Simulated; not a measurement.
# PaNa3F8, revPBE with spin-orbit coupling: a self-consistent calculation at fixed positions

Program: an electronic-structure code (development build), plane waves with its own PAW datasets. The cell is strained, with displaced atoms. It was generated, and needn't be a real material.

## Input

Lengths are in Å, energies in eV and positions fractional. Keys for the starting density, mixing and convergence are left out.

```yaml
crystal:
  lattice:
    - [-0.104346, 5.500688, 0.090594]
    - [5.65791, -0.104346, 0.167458]
    - [2.609568, 2.607708, -5.442513]
  atoms:
    - { symbol: Pa, position: [0.996506, 0.986896, 0.008959] }
    - { symbol: Na, position: [0.744392, 0.239578, 0.519394] }
    - { symbol: Na, position: [0.256796, 0.757493, 0.494784] }
    - { symbol: F, position: [0.336105, 0.32616, 0.752745] }
    - { symbol: F, position: [0.356528, 0.875175, 0.764083] }
    - { symbol: F, position: [0.902709, 0.881801, 0.791225] }
    - { symbol: F, position: [0.819956, 0.329059, 0.795428] }
    - { symbol: F, position: [0.657161, 0.101156, 0.223363] }
    - { symbol: F, position: [0.614454, 0.648136, 0.245233] }
    - { symbol: F, position: [0.140867, 0.659391, 0.200167] }
    - { symbol: F, position: [0.131013, 0.122174, 0.202977] }
    - { symbol: Na, position: [0.495859, 0.494588, 0.033475] }
kpoints:
  mp_grid: { grid: [4, 4, 3], shift: [0.0, 0.5, 0.5] }
magnetization:
  noncollinear: true
  spin_orbit: true
scf:
  occupations: { method: fermi_dirac }
hamiltonian:
  pseudopotentials: { kind: paw_fr }
  xc: revpbe
basis:
  ecutwfc: 420
```

## Result

- Free energy: -24700.7722 eV per cell, -2058.3977 eV per atom (its zero depends on the PAW datasets)
- Energy extrapolated to zero smearing: -24700.7722 eV per cell
- Valence electrons: 96
- k-points at the start of the run: 24
- Spin: spinor wavefunctions, with every site's spin moment under 0.01 μB

Electrons near each atom are the smooth valence density's integral over a sphere (radii in Å: Pa 1.40, Na 1.40, F 0.96). The spheres may overlap, only waves up to 11 Å⁻¹ are summed, and the values aren't ionic charges.

| Atom | Electrons |
|---|---|
| Pa 1 | 10.02 |
| Na 2 | 8.26 |
| Na 3 | 8.25 |
| F 4 | 6.72 |
| F 5 | 6.73 |
| F 6 | 6.82 |
| F 7 | 6.71 |
| F 8 | 6.75 |
| F 9 | 6.73 |
| F 10 | 6.74 |
| F 11 | 6.78 |
| Na 12 | 8.35 |

Long-wave Fourier components of the smooth valence density, as its integral over the cell times exp(-iG·r), in electrons:

| h k l | d, Å | Re | Im |
|---|---|---|---|
| 0 0 1 | 5.562 | 10.6 | -1.19 |
| 0 1 0 | 5.163 | 7.36 | 0.24 |
| 1 0 0 | 4.996 | 0.60 | -1.16 |
| 0 1 1 | 4.917 | 7.65 | 2.08 |
| 1 0 1 | 4.861 | 5.38 | 2.03 |
| 1 -1 0 | 4.017 | -0.37 | -0.17 |
| 1 1 1 | 3.864 | 0.79 | 1.06 |
| 1 -1 1 | 3.285 | 28.8 | -3.62 |
| 1 1 0 | 3.276 | 29.8 | 0.85 |
| 1 -1 -1 | 3.229 | 20.0 | 1.92 |
| 0 1 -1 | 3.189 | -6.09 | -2.01 |
| 1 0 -1 | 3.124 | 1.50 | -1.59 |
| 1 1 2 | 3.080 | 24.0 | -1.69 |
| 1 0 2 | 3.026 | -4.89 | 2.77 |

This state isn't known to be the ground state.
